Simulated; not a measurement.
# Nb12Ag, a composed functional: a self-consistent calculation at fixed positions

Program: an electronic-structure code (development build), plane waves with its own PAW datasets. The cell is a known structure type with other elements put in, at an estimated volume. It was generated, and needn't be a real material.

## Input

Lengths are in Å, energies in eV and positions fractional. Keys for the starting density, mixing and convergence are left out.

```yaml
crystal:
  lattice:
    - [0.0, 0.0, 5.323757]
    - [4.564552, -4.564552, 2.661879]
    - [4.564552, 4.564552, -2.661879]
  atoms:
    - { symbol: Nb, position: [0.5, 0.0, 0.5] }
    - { symbol: Nb, position: [0.5, 0.5, 0.0] }
    - { symbol: Nb, position: [0.0, 0.0, 0.5] }
    - { symbol: Nb, position: [0.0, 0.5, 0.0] }
    - { symbol: Ag, position: [0.0, 0.0, 0.0] }
    - { symbol: Nb, position: [0.0, 0.361, 0.361] }
    - { symbol: Nb, position: [0.361, 0.639, 0.361] }
    - { symbol: Nb, position: [0.0, 0.639, 0.639] }
    - { symbol: Nb, position: [0.639, 0.361, 0.639] }
    - { symbol: Nb, position: [0.5, 0.777, 0.777] }
    - { symbol: Nb, position: [0.277, 0.223, 0.777] }
    - { symbol: Nb, position: [0.5, 0.223, 0.223] }
    - { symbol: Nb, position: [0.723, 0.777, 0.223] }
kpoints:
  mp_grid: { grid: [4, 3, 3], shift: [0.5, 0.5, 0.5] }
magnetization:
  spin_polarized: false
scf:
  occupations: { method: fermi_dirac, width: 0.0642 }
  lower_state_search: "off"
hamiltonian:
  pseudopotentials: { kind: paw }
  xc: { exchange: r2scan, correlation: pbesol }
basis:
  ecutwfc: 500
```

## Result

- Free energy: -62451.9750 eV per cell, -4803.9981 eV per atom (its zero depends on the PAW datasets)
- Energy extrapolated to zero smearing: -62451.8650 eV per cell
- Valence electrons: 175
- k-points at the start of the run: 12
- Spin: not polarised

Electrons near each atom are the smooth valence density's integral over a sphere (radii in Å: Nb 1.40, Ag 1.40). The spheres may overlap, only waves up to 11 Å⁻¹ are summed, and the values aren't ionic charges.

| Atom | Electrons |
|---|---|
| Nb 1 | 12.00 |
| Nb 2 | 12.00 |
| Nb 3 | 12.00 |
| Nb 4 | 12.00 |
| Ag 5 | 17.97 |
| Nb 6 | 11.67 |
| Nb 7 | 11.67 |
| Nb 8 | 11.67 |
| Nb 9 | 11.67 |
| Nb 10 | 11.81 |
| Nb 11 | 11.81 |
| Nb 12 | 11.81 |
| Nb 13 | 11.81 |

Long-wave Fourier components of the smooth valence density, as its integral over the cell times exp(-iG·r), in electrons:

| h k l | d, Å | Re | Im |
|---|---|---|---|
| 0 0 1 | 6.455 | -3.89 | 0.00 |
| 0 1 0 | 6.455 | -3.89 | 0.00 |
| 1 1 -1 | 4.599 | 0.11 | 0.00 |
| 1 0 0 | 4.599 | 0.12 | 0.00 |
| 1 0 -1 | 4.599 | 0.12 | 0.00 |
| 1 1 0 | 4.599 | 0.12 | 0.00 |
| 0 1 -1 | 4.565 | -5.83 | 0.00 |
| 0 1 1 | 4.565 | -5.83 | 0.00 |
| 1 1 -2 | 3.240 | 12.9 | 0.00 |
| 1 0 1 | 3.240 | 12.9 | 0.00 |
| 1 2 -1 | 3.240 | 12.9 | 0.00 |
| 1 -1 0 | 3.240 | 12.9 | 0.00 |
| 1 0 -2 | 3.240 | 12.9 | 0.00 |
| 1 1 1 | 3.240 | 12.9 | 0.00 |

This state isn't known to be the ground state.
